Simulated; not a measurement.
# SnIr2, PBE with spin-orbit coupling: a self-consistent calculation at fixed positions

Program: an electronic-structure code (development build), plane waves with its own PAW datasets. The cell is a known structure type with other elements put in, then strained and with its atoms displaced. It was generated, and needn't be a real material.

## Input

Lengths are in Å, energies in eV and positions fractional. Keys for the starting density, mixing and convergence are left out.

```yaml
crystal:
  lattice:
    - [1.718658, 2.986152, -0.046332]
    - [-1.650275, 2.946671, 0.081266]
    - [-0.205476, 0.032479, 5.659287]
  atoms:
    - { symbol: Sn, position: [0.03838, 0.024134, 0.008474] }
    - { symbol: Ir, position: [0.355264, 0.30041, 0.2408], spin: 1, spin_axis: [-0.03628, 0.00574, 0.99933] }
    - { symbol: Ir, position: [0.6704, 0.683912, 0.755856], spin: 1, spin_axis: [-0.03628, 0.00574, 0.99933] }
kpoints:
  mp_grid: { grid: [6, 6, 3], shift: [0.0, 0.0, 0.5] }
magnetization:
  noncollinear: true
  spin_orbit: true
scf:
  occupations: { method: fermi_dirac, width: 0.0325 }
hamiltonian:
  pseudopotentials: { kind: paw_fr }
  xc: pbe
basis:
  ecutwfc: 420
```

## Result

- Free energy: -29954.4497 eV per cell, -9984.8166 eV per atom (its zero depends on the PAW datasets)
- Energy extrapolated to zero smearing: -29954.4446 eV per cell
- Valence electrons: 48
- k-points at the start of the run: 108
- Spin: spinor wavefunctions, with every site's spin moment under 0.01 μB

Electrons near each atom are the smooth valence density's integral over a sphere (radii in Å: Sn 1.40, Ir 1.40). The spheres may overlap, only waves up to 11 Å⁻¹ are summed, and the values aren't ionic charges.

| Atom | Electrons |
|---|---|
| Sn 1 | 13.63 |
| Ir 2 | 16.24 |
| Ir 3 | 16.07 |

Long-wave Fourier components of the smooth valence density, as its integral over the cell times exp(-iG·r), in electrons:

| h k l | d, Å | Re | Im |
|---|---|---|---|
| 0 0 1 | 5.647 | 13.1 | -0.62 |
| 1 1 0 | 2.966 | -4.03 | -2.75 |
| 1 0 0 | 2.955 | -2.88 | -1.09 |
| 0 1 0 | 2.895 | 0.93 | -1.57 |
| 0 0 2 | 2.824 | -10.9 | -1.23 |
| 1 0 -1 | 2.684 | 21.4 | -2.68 |
| 0 1 1 | 2.653 | -9.49 | -2.50 |
| 1 1 1 | 2.640 | 20.0 | -3.39 |
| 1 1 -1 | 2.612 | -7.69 | -1.82 |
| 1 0 1 | 2.557 | -7.76 | -1.03 |
| 0 1 -1 | 2.506 | 21.6 | -0.11 |
| 1 0 -2 | 2.104 | 13.5 | -1.53 |
| 0 1 2 | 2.096 | 8.54 | -1.19 |
| 1 1 2 | 2.058 | 12.8 | -2.64 |

This state isn't known to be the ground state.
